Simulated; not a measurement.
# TiSb, r2SCAN: a self-consistent calculation at fixed positions

Program: an electronic-structure code (development build), plane waves with its own PAW datasets. The cell is a known structure type with other elements put in, at an estimated volume. It was generated, and needn't be a real material.

## Input

Lengths are in Å, energies in eV and positions fractional. Keys for the starting density, mixing and convergence are left out.

```yaml
crystal:
  lattice:
    - [0.0, 2.844895, 2.844895]
    - [2.844895, 0.0, 2.844895]
    - [2.844895, 2.844895, 0.0]
  atoms:
    - { symbol: Ti, position: [0.0, 0.0, 0.0] }
    - { symbol: Sb, position: [0.5, 0.5, 0.5] }
kpoints:
  mp_grid: { grid: [6, 6, 6], shift: [0.0, 0.0, 0.0] }
magnetization:
  spin_polarized: false
scf:
  occupations: { method: fermi_dirac }
  lower_state_search: "off"
hamiltonian:
  pseudopotentials: { kind: paw }
  xc: r2scan
basis:
  ecutwfc: 500
```

## Result

- Free energy: -9004.2762 eV per cell, -4502.1381 eV per atom (its zero depends on the PAW datasets)
- Energy extrapolated to zero smearing: -9004.2398 eV per cell
- Valence electrons: 27
- k-points at the start of the run: 16
- Spin: not polarised

Electrons near each atom are the smooth valence density's integral over a sphere (radii in Å: Ti 1.40, Sb 1.40). The spheres may overlap, only waves up to 11 Å⁻¹ are summed, and the values aren't ionic charges.

| Atom | Electrons |
|---|---|
| Ti 1 | 10.67 |
| Sb 2 | 13.34 |

Long-wave Fourier components of the smooth valence density, as the integral over the cell of the density times exp(-iG·r), in electrons:

| h k l | d, Å | Re | Im |
|---|---|---|---|
| 0 0 1 | 3.285 | -1.85 | 0.00 |
| 0 1 0 | 3.285 | -1.85 | 0.00 |
| 1 0 0 | 3.285 | -1.85 | 0.00 |
| 1 1 1 | 3.285 | -1.85 | 0.00 |
| 0 1 1 | 2.845 | 15.4 | 0.00 |
| 1 0 1 | 2.845 | 15.4 | 0.00 |
| 1 1 0 | 2.845 | 15.4 | 0.00 |
| 1 2 1 | 2.012 | 10.7 | 0.00 |
| 2 1 1 | 2.012 | 10.7 | 0.00 |
| 0 1 -1 | 2.012 | 10.7 | 0.00 |
| 1 0 -1 | 2.012 | 10.7 | 0.00 |
| 1 1 2 | 2.012 | 10.7 | 0.00 |
| 1 -1 0 | 2.012 | 10.7 | 0.00 |
| 0 1 2 | 1.716 | -0.84 | 0.00 |

This state isn't known to be the ground state.
